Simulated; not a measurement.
# Al2Ge4Tb4, r2SCAN: a self-consistent calculation at fixed positions

Program: an electronic-structure code (development build), plane waves with its own PAW datasets. The cell is a known structure type with other elements put in, then strained and with its atoms displaced. It was generated, and needn't be a real material.

## Input

Lengths are in Å, energies in eV and positions fractional. Keys for the starting density, mixing and convergence are left out.

```yaml
crystal:
  lattice:
    - [-0.068973, 5.470738, -0.055548]
    - [5.030347, -2.79681, 0.120537]
    - [1.811227, 0.049458, -7.238887]
  atoms:
    - { symbol: Al, position: [0.136339, 0.976895, 0.246991] }
    - { symbol: Al, position: [0.849716, 0.981591, 0.754151] }
    - { symbol: Ge, position: [0.284477, 0.318425, 0.500371] }
    - { symbol: Ge, position: [0.980145, 0.725624, 0.994131] }
    - { symbol: Ge, position: [0.763643, 0.739841, 0.50631] }
    - { symbol: Ge, position: [0.969855, 0.24855, 0.977759] }
    - { symbol: Tb, position: [0.488782, 0.709886, 0.175666] }
    - { symbol: Tb, position: [0.739541, 0.263052, 0.367964] }
    - { symbol: Tb, position: [0.485734, 0.286089, 0.847718] }
    - { symbol: Tb, position: [0.198985, 0.725154, 0.641121] }
kpoints:
  mp_grid: { grid: [4, 4, 3], shift: [0.0, 0.5, 0.5] }
magnetization:
  spin_polarized: false
scf:
  occupations: { method: fermi_dirac }
hamiltonian:
  pseudopotentials: { kind: paw }
  xc: r2scan
basis:
  ecutwfc: 500
```

## Result

- Free energy: -58103.4330 eV per cell, -5810.3433 eV per atom (its zero depends on the PAW datasets)
- Energy extrapolated to zero smearing: -58103.1798 eV per cell
- Valence electrons: 138
- k-points at the start of the run: 24
- Spin: not polarised

Electrons near each atom are the smooth valence density's integral over a sphere (radii in Å: Al 1.40, Ge 1.40, Tb 1.40). The spheres may overlap, only waves up to 11 Å⁻¹ are summed, and the values aren't ionic charges.

| Atom | Electrons |
|---|---|
| Al 1 | 2.27 |
| Al 2 | 2.39 |
| Ge 3 | 13.31 |
| Ge 4 | 13.26 |
| Ge 5 | 13.44 |
| Ge 6 | 13.22 |
| Tb 7 | 16.90 |
| Tb 8 | 16.88 |
| Tb 9 | 16.91 |
| Tb 10 | 16.98 |

Long-wave Fourier components of the smooth valence density, as its integral over the cell times exp(-iG·r), in electrons:

| h k l | d, Å | Re | Im |
|---|---|---|---|
| 0 0 1 | 7.270 | -4.85 | 2.20 |
| 0 1 0 | 4.867 | -15.0 | 1.14 |
| 1 -1 0 | 4.828 | 0.33 | -3.89 |
| 1 0 0 | 4.710 | -2.57 | 2.30 |
| 0 1 1 | 4.545 | 5.95 | -2.64 |
| 1 -1 -1 | 4.209 | -23.3 | -0.76 |
| 1 0 1 | 4.201 | 25.4 | 8.41 |
| 1 -1 1 | 3.858 | 17.4 | 1.53 |
| 1 0 -1 | 3.744 | -10.6 | -5.79 |
| 0 1 -1 | 3.680 | -0.34 | -1.65 |
| 0 0 2 | 3.635 | 24.5 | 4.97 |
| 0 1 2 | 3.289 | 43.4 | -2.84 |
| 1 0 2 | 3.071 | 5.27 | 2.56 |
| 1 -1 -2 | 3.045 | 0.09 | -2.60 |

This state isn't known to be the ground state.
